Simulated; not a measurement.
# Au7K4Ge2, revPBE: a self-consistent calculation at fixed positions

Program: an electronic-structure code (development build), plane waves with its own PAW datasets. The cell is strained, with displaced atoms. It was generated, and needn't be a real material.

## Input

Lengths are in Å, energies in eV and positions fractional. Keys for the starting density, mixing and convergence are left out.

```yaml
crystal:
  lattice:
    - [6.433458, -0.027205, -0.018785]
    - [-3.240289, 5.616323, -0.000866]
    - [-0.011555, -3.752335, 9.430348]
  atoms:
    - { symbol: Au, position: [0.978851, 0.020395, 0.003492] }
    - { symbol: K, position: [0.164123, 0.365311, 0.565767] }
    - { symbol: K, position: [0.802208, 0.633124, 0.426937] }
    - { symbol: Au, position: [0.796895, 0.982506, 0.746567] }
    - { symbol: Au, position: [0.779416, 0.535084, 0.769608] }
    - { symbol: Au, position: [0.209522, 0.99496, 0.774004] }
    - { symbol: Au, position: [0.21845, 0.008162, 0.262453] }
    - { symbol: Au, position: [0.792676, 0.035457, 0.235] }
    - { symbol: Au, position: [0.230687, 0.435365, 0.222588] }
    - { symbol: Ge, position: [0.446432, 0.903718, 0.368171] }
    - { symbol: Ge, position: [0.514937, 0.088454, 0.622614] }
    - { symbol: K, position: [0.322565, 0.601253, 0.918126] }
    - { symbol: K, position: [0.697622, 0.388292, 0.067573] }
kpoints:
  mp_grid: { grid: [4, 4, 2], shift: [0.0, 0.5, 0.0] }
magnetization:
  spin_polarized: false
scf:
  occupations: { method: gaussian, width: 0.1094 }
  lower_state_search: "off"
hamiltonian:
  pseudopotentials: { kind: paw }
  xc: revpbe
basis:
  ecutwfc: 420
```

## Result

- Free energy: -106881.0361 eV per cell, -8221.6182 eV per atom (its zero depends on the PAW datasets)
- Energy extrapolated to zero smearing: -106881.0250 eV per cell
- Valence electrons: 197
- k-points at the start of the run: 16
- Spin: not polarised

Electrons near each atom are the smooth valence density's integral over a sphere (radii in Å: Au 1.40, K 1.40, Ge 1.40). The spheres may overlap, only waves up to 11 Å⁻¹ are summed, and the values aren't ionic charges.

| Atom | Electrons |
|---|---|
| Au 1 | 17.93 |
| K 2 | 7.85 |
| K 3 | 7.85 |
| Au 4 | 17.87 |
| Au 5 | 17.88 |
| Au 6 | 17.93 |
| Au 7 | 17.93 |
| Au 8 | 17.92 |
| Au 9 | 17.95 |
| Ge 10 | 13.32 |
| Ge 11 | 13.15 |
| K 12 | 7.85 |
| K 13 | 7.83 |

Long-wave Fourier components of the smooth valence density, as the integral over the cell of the density times exp(-iG·r), in electrons:

| h k l | d, Å | Re | Im |
|---|---|---|---|
| 0 0 1 | 9.423 | 7.06 | -0.55 |
| 0 1 -1 | 5.500 | 4.67 | -1.76 |
| 1 -1 0 | 5.496 | 14.6 | 1.91 |
| 1 0 0 | 5.447 | 14.1 | -0.32 |
| 0 1 0 | 5.202 | 49.1 | -6.90 |
| 1 -1 1 | 5.200 | 50.7 | 7.73 |
| 1 0 -1 | 5.185 | 47.6 | 1.54 |
| 0 0 2 | 4.712 | -59.0 | 2.41 |
| 0 1 -2 | 4.398 | 1.45 | -1.95 |
| 1 -1 -1 | 4.396 | -2.95 | 3.98 |
| 1 0 1 | 4.355 | -0.40 | 4.88 |
| 1 0 -2 | 3.978 | -9.53 | 3.70 |
| 0 1 1 | 3.972 | -7.30 | -4.47 |
| 1 -1 2 | 3.972 | 7.54 | 4.42 |

This state isn't known to be the ground state.
